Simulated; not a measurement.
# InCs2Cl6Na, PBE: a self-consistent calculation at fixed positions

Program: an electronic-structure code (development build), plane waves with its own PAW datasets. The cell is a slab in vacuum. It was generated, and needn't be a real material.

## Input

Lengths are in Å, energies in eV and positions fractional. Keys for the starting density, mixing and convergence are left out.

```yaml
crystal:
  lattice:
    - [7.635858, 0.0, 0.0]
    - [-0.037759, 10.883834, 0.0]
    - [0.0, 0.0, 19.28291083]
  atoms:
    - { symbol: In, position: [0.405479, 0.857799, 0.55072223] }
    - { symbol: Cs, position: [0.864759, 0.616946, 0.55526076] }
    - { symbol: Cs, position: [0.910261, 0.131333, 0.53290447] }
    - { symbol: Cl, position: [0.645803, 0.370287, 0.44977903] }
    - { symbol: Cl, position: [0.368115, 0.640636, 0.55919518] }
    - { symbol: Cl, position: [0.642515, 0.890828, 0.45327752] }
    - { symbol: Cl, position: [0.368166, 0.145385, 0.55662678] }
    - { symbol: Cl, position: [0.156132, 0.87206, 0.45663565] }
    - { symbol: Cl, position: [0.128397, 0.363638, 0.44080482] }
    - { symbol: Na, position: [0.411003, 0.378967, 0.54747406] }
kpoints:
  mp_grid: { grid: [3, 2, 1], shift: [0.5, 0.0, 0.0] }
magnetization:
  spin_polarized: false
scf:
  occupations: { method: fermi_dirac }
  lower_state_search: "off"
hamiltonian:
  pseudopotentials: { kind: paw }
  xc: pbe
efield:
  axis: 3
  dipole_correction: true
  amplitude: -0.161
basis:
  ecutwfc: 420
```

## Result

- Free energy: -24913.6436 eV per cell, -2491.3644 eV per atom (its zero depends on the PAW datasets)
- Energy extrapolated to zero smearing: -24913.5235 eV per cell
- Valence electrons: 82
- k-points at the start of the run: 4
- Spin: not polarised

Electrons near each atom are the smooth valence density's integral over a sphere (radii in Å: In 1.40, Cs 1.40, Cl 1.28, Na 1.40). The spheres may overlap, only waves up to 11 Å⁻¹ are summed, and the values aren't ionic charges.

| Atom | Electrons |
|---|---|
| In 1 | 11.27 |
| Cs 2 | 6.66 |
| Cs 3 | 6.67 |
| Cl 4 | 6.09 |
| Cl 5 | 6.22 |
| Cl 6 | 6.10 |
| Cl 7 | 6.13 |
| Cl 8 | 6.11 |
| Cl 9 | 6.03 |
| Na 10 | 8.27 |

Long-wave Fourier components of the smooth valence density, as its integral over the cell times exp(-iG·r), in electrons:

| h k l | d, Å | Re | Im |
|---|---|---|---|
| 0 0 1 | 19.283 | -76.5 | 7.35 |
| 0 1 0 | 10.884 | 1.70 | 1.85 |
| 0 0 2 | 9.642 | 61.4 | -13.1 |
| 0 1 1 | 9.478 | -4.55 | -1.61 |
| 0 1 -1 | 9.478 | 0.74 | -1.61 |
| 1 0 0 | 7.636 | -14.5 | -11.1 |
| 0 1 2 | 7.217 | 6.87 | 1.08 |
| 0 1 -2 | 7.217 | -2.02 | 0.89 |
| 1 0 1 | 7.099 | 17.5 | 4.68 |
| 1 0 -1 | 7.099 | 9.46 | 15.7 |
| 0 0 3 | 6.428 | -40.6 | 16.4 |
| 1 -1 0 | 6.261 | -2.82 | 1.60 |
| 1 1 0 | 6.241 | 0.88 | -6.19 |
| 1 0 2 | 5.986 | -18.1 | 2.24 |

This state isn't known to be the ground state.
